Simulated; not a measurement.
# SnHgSr2S4C, r2SCAN: a self-consistent calculation at fixed positions

Program: an electronic-structure code (development build), plane waves with its own PAW datasets. The cell is a crystal's, with a point defect. It was generated, and needn't be a real material.

## Input

Lengths are in Å, energies in eV and positions fractional. Keys for the starting density, mixing and convergence are left out.

```yaml
crystal:
  lattice:
    - [-3.832051, 3.849699, 3.295855]
    - [3.850131, -3.888522, 3.361915]
    - [3.825087, 3.881558, -3.340926]
  atoms:
    - { symbol: Sn, position: [0.505081, 0.513672, 0.024035] }
    - { symbol: Hg, position: [0.99282, 0.003689, 0.003159] }
    - { symbol: Sr, position: [0.496142, 0.987771, 0.50925] }
    - { symbol: Sr, position: [0.000463, 0.509939, 0.505508] }
    - { symbol: S, position: [0.566279, 0.56408, 0.65165] }
    - { symbol: S, position: [0.448692, 0.087023, 0.014803] }
    - { symbol: S, position: [0.926393, 0.894607, 0.349653] }
    - { symbol: S, position: [0.107891, 0.459539, 0.006256] }
    - { symbol: C, position: [0.700705, 0.981479, 0.104413] }
kpoints:
  mp_grid: { grid: [4, 4, 4], shift: [0.5, 0.0, 0.0] }
magnetization:
  spin_polarized: false
scf:
  occupations: { method: fermi_dirac, width: 0.0148 }
  lower_state_search: "off"
hamiltonian:
  pseudopotentials: { kind: paw }
  xc: r2scan
basis:
  ecutwfc: 500
```

## Result

- Free energy: -30853.2742 eV per cell, -3428.1416 eV per atom (its zero depends on the PAW datasets)
- Energy extrapolated to zero smearing: -30853.2737 eV per cell
- Valence electrons: 82
- k-points at the start of the run: 32
- Spin: not polarised

Electrons near each atom are the smooth valence density's integral over a sphere (radii in Å: Sn 1.40, Hg 1.40, Sr 1.40, S 1.32, C 1.06). The spheres may overlap, only waves up to 11 Å⁻¹ are summed, and the values aren't ionic charges.

| Atom | Electrons |
|---|---|
| Sn 1 | 12.37 |
| Hg 2 | 18.81 |
| Sr 3 | 7.98 |
| Sr 4 | 8.01 |
| S 5 | 5.33 |
| S 6 | 5.38 |
| S 7 | 5.45 |
| S 8 | 5.42 |
| C 9 | 3.65 |

Long-wave Fourier components of the smooth valence density, as its integral over the cell times exp(-iG·r), in electrons:

| h k l | d, Å | Re | Im |
|---|---|---|---|
| 1 -1 0 | 5.452 | 16.6 | 4.31 |
| 0 0 1 | 5.442 | 20.2 | -4.10 |
| 0 1 -1 | 5.074 | 7.35 | 0.79 |
| 0 1 0 | 5.043 | 7.72 | 3.03 |
| 1 0 0 | 5.016 | 3.75 | 3.67 |
| 1 0 -1 | 5.016 | 2.19 | 1.92 |
| 1 -1 1 | 3.865 | 27.9 | 3.18 |
| 1 -1 -1 | 3.838 | 25.4 | 6.00 |
| 1 1 -1 | 3.329 | 18.1 | 3.31 |
| 1 -2 1 | 3.083 | 5.71 | -5.07 |
| 0 1 -2 | 3.073 | 5.51 | -5.46 |
| 1 -2 0 | 3.069 | 4.15 | -4.72 |
| 1 0 1 | 3.053 | 5.02 | -3.80 |
| 1 0 -2 | 3.053 | 2.48 | -9.90 |

This state isn't known to be the ground state.
